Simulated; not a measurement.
# YbAu4Ga8, r2SCAN: a self-consistent calculation at fixed positions

Program: an electronic-structure code (development build), plane waves with its own PAW datasets. The cell is a known structure type with other elements put in, at an estimated volume. It was generated, and needn't be a real material.

## Input

Lengths are in Å, energies in eV and positions fractional. Keys for the starting density, mixing and convergence are left out.

```yaml
crystal:
  lattice:
    - [0.0, 0.0, 5.373523]
    - [4.510288, -4.510288, 2.686762]
    - [4.510288, 4.510288, -2.686762]
  atoms:
    - { symbol: Yb, position: [0.0, 0.0, 0.0] }
    - { symbol: Au, position: [0.5, 0.0, 0.5] }
    - { symbol: Au, position: [0.5, 0.5, 0.0] }
    - { symbol: Au, position: [0.0, 0.0, 0.5] }
    - { symbol: Au, position: [0.0, 0.5, 0.0] }
    - { symbol: Ga, position: [0.0, 0.34633, 0.34633] }
    - { symbol: Ga, position: [0.34633, 0.65367, 0.34633] }
    - { symbol: Ga, position: [0.0, 0.65367, 0.65367] }
    - { symbol: Ga, position: [0.65367, 0.34633, 0.65367] }
    - { symbol: Ga, position: [0.5, 0.78473, 0.78473] }
    - { symbol: Ga, position: [0.28473, 0.21527, 0.78473] }
    - { symbol: Ga, position: [0.5, 0.21527, 0.21527] }
    - { symbol: Ga, position: [0.71527, 0.78473, 0.21527] }
kpoints:
  mp_grid: { grid: [4, 3, 3], shift: [0.0, 0.0, 0.0] }
magnetization:
  spin_polarized: false
scf:
  occupations: { method: fermi_dirac, width: 0.0257 }
  lower_state_search: standard
hamiltonian:
  pseudopotentials: { kind: paw }
  xc: r2scan
basis:
  ecutwfc: 500
```

## Result

- Free energy: -96783.4529 eV per cell, -7444.8810 eV per atom (its zero depends on the PAW datasets)
- Energy extrapolated to zero smearing: -96783.4481 eV per cell
- Valence electrons: 204
- k-points at the start of the run: 14
- Spin: not polarised

Electrons near each atom are the smooth valence density's integral over a sphere (radii in Å: Yb 1.40, Au 1.40, Ga 1.40). The spheres may overlap, only waves up to 11 Å⁻¹ are summed, and the values aren't ionic charges.

| Atom | Electrons |
|---|---|
| Yb 1 | 22.04 |
| Au 2 | 18.16 |
| Au 3 | 18.16 |
| Au 4 | 18.16 |
| Au 5 | 18.16 |
| Ga 6 | 12.01 |
| Ga 7 | 12.01 |
| Ga 8 | 12.01 |
| Ga 9 | 12.01 |
| Ga 10 | 12.16 |
| Ga 11 | 12.16 |
| Ga 12 | 12.16 |
| Ga 13 | 12.16 |

Long-wave Fourier components of the smooth valence density, as its integral over the cell times exp(-iG·r), in electrons:

| h k l | d, Å | Re | Im |
|---|---|---|---|
| 0 0 1 | 6.378 | 5.01 | 0.00 |
| 0 1 0 | 6.378 | 5.01 | 0.00 |
| 1 0 -1 | 4.617 | 2.79 | 0.00 |
| 1 1 -1 | 4.617 | 2.79 | 0.00 |
| 1 0 0 | 4.617 | 2.79 | 0.00 |
| 1 1 0 | 4.617 | 2.79 | 0.00 |
| 0 1 -1 | 4.510 | -24.7 | 0.00 |
| 0 1 1 | 4.510 | -24.7 | 0.00 |
| 1 1 -2 | 3.226 | 12.7 | 0.00 |
| 1 0 -2 | 3.226 | 12.7 | 0.00 |
| 1 2 -1 | 3.226 | 12.7 | 0.00 |
| 1 0 1 | 3.226 | 12.7 | 0.00 |
| 1 1 1 | 3.226 | 12.7 | 0.00 |
| 1 2 0 | 3.226 | 12.7 | 0.00 |

This state isn't known to be the ground state.
